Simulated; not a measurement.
# Ir4C2, r2SCAN with spin-orbit coupling: a self-consistent calculation at fixed positions

Program: an electronic-structure code (development build), plane waves with its own PAW datasets. The cell is a known structure type with other elements put in, at an estimated volume. It was generated, and needn't be a real material.

## Input

Lengths are in Å, energies in eV and positions fractional. Keys for the starting density, mixing and convergence are left out.

```yaml
crystal:
  lattice:
    - [3.115649, 0.0, 0.0]
    - [0.0, 4.782261, 0.0]
    - [0.0, 0.0, 4.700737]
  atoms:
    - { symbol: Ir, position: [0.0, 0.347, 0.258], spin: 1, spin_axis: [0.0, 0.0, 1.0] }
    - { symbol: Ir, position: [0.5, 0.153, 0.758], spin: 1, spin_axis: [0.0, 0.0, 1.0] }
    - { symbol: Ir, position: [0.0, 0.653, 0.742], spin: 1, spin_axis: [0.0, 0.0, 1.0] }
    - { symbol: Ir, position: [0.5, 0.847, 0.242], spin: 1, spin_axis: [0.0, 0.0, 1.0] }
    - { symbol: C, position: [0.0, 0.0, 0.0] }
    - { symbol: C, position: [0.5, 0.5, 0.5] }
kpoints:
  mp_grid: { grid: [6, 4, 4], shift: [0.5, 0.0, 0.5] }
magnetization:
  noncollinear: true
  spin_orbit: true
scf:
  occupations: { method: gaussian, width: 0.1282 }
hamiltonian:
  pseudopotentials: { kind: paw_fr }
  xc: r2scan
basis:
  ecutwfc: 500
```

## Result

- Free energy: -48194.9206 eV per cell, -8032.4868 eV per atom (its zero depends on the PAW datasets)
- Energy extrapolated to zero smearing: -48194.9051 eV per cell
- Valence electrons: 76
- k-points at the start of the run: 18
- Spin: spinor wavefunctions, with every site's spin moment under 0.01 μB

Electrons near each atom are the smooth valence density's integral over a sphere (radii in Å: Ir 1.40, C 1.06). The spheres may overlap, only waves up to 11 Å⁻¹ are summed, and the values aren't ionic charges.

| Atom | Electrons |
|---|---|
| Ir 1 | 16.42 |
| Ir 2 | 16.42 |
| Ir 3 | 16.42 |
| Ir 4 | 16.42 |
| C 5 | 4.32 |
| C 6 | 4.32 |

Long-wave Fourier components of the smooth valence density, as its integral over the cell times exp(-iG·r), in electrons:

| h k l | d, Å | Re | Im |
|---|---|---|---|
| 0 1 1 | 3.352 | 6.24 | 0.00 |
| 0 1 -1 | 3.352 | 6.24 | 0.00 |
| 1 1 0 | 2.611 | -15.7 | 0.00 |
| 1 -1 0 | 2.611 | -15.7 | 0.00 |
| 1 0 1 | 2.597 | 2.15 | 0.00 |
| 1 0 -1 | 2.597 | 2.15 | 0.00 |
| 0 2 0 | 2.391 | -7.03 | 0.00 |
| 0 0 2 | 2.350 | -26.3 | 0.00 |
| 1 1 1 | 2.282 | -23.4 | 0.00 |
| 1 1 -1 | 2.282 | 23.4 | 0.00 |
| 1 -1 1 | 2.282 | 23.4 | 0.00 |
| 1 -1 -1 | 2.282 | -23.4 | 0.00 |
| 0 2 1 | 2.131 | 23.9 | 0.00 |
| 0 2 -1 | 2.131 | -23.9 | 0.00 |

This state isn't known to be the ground state.
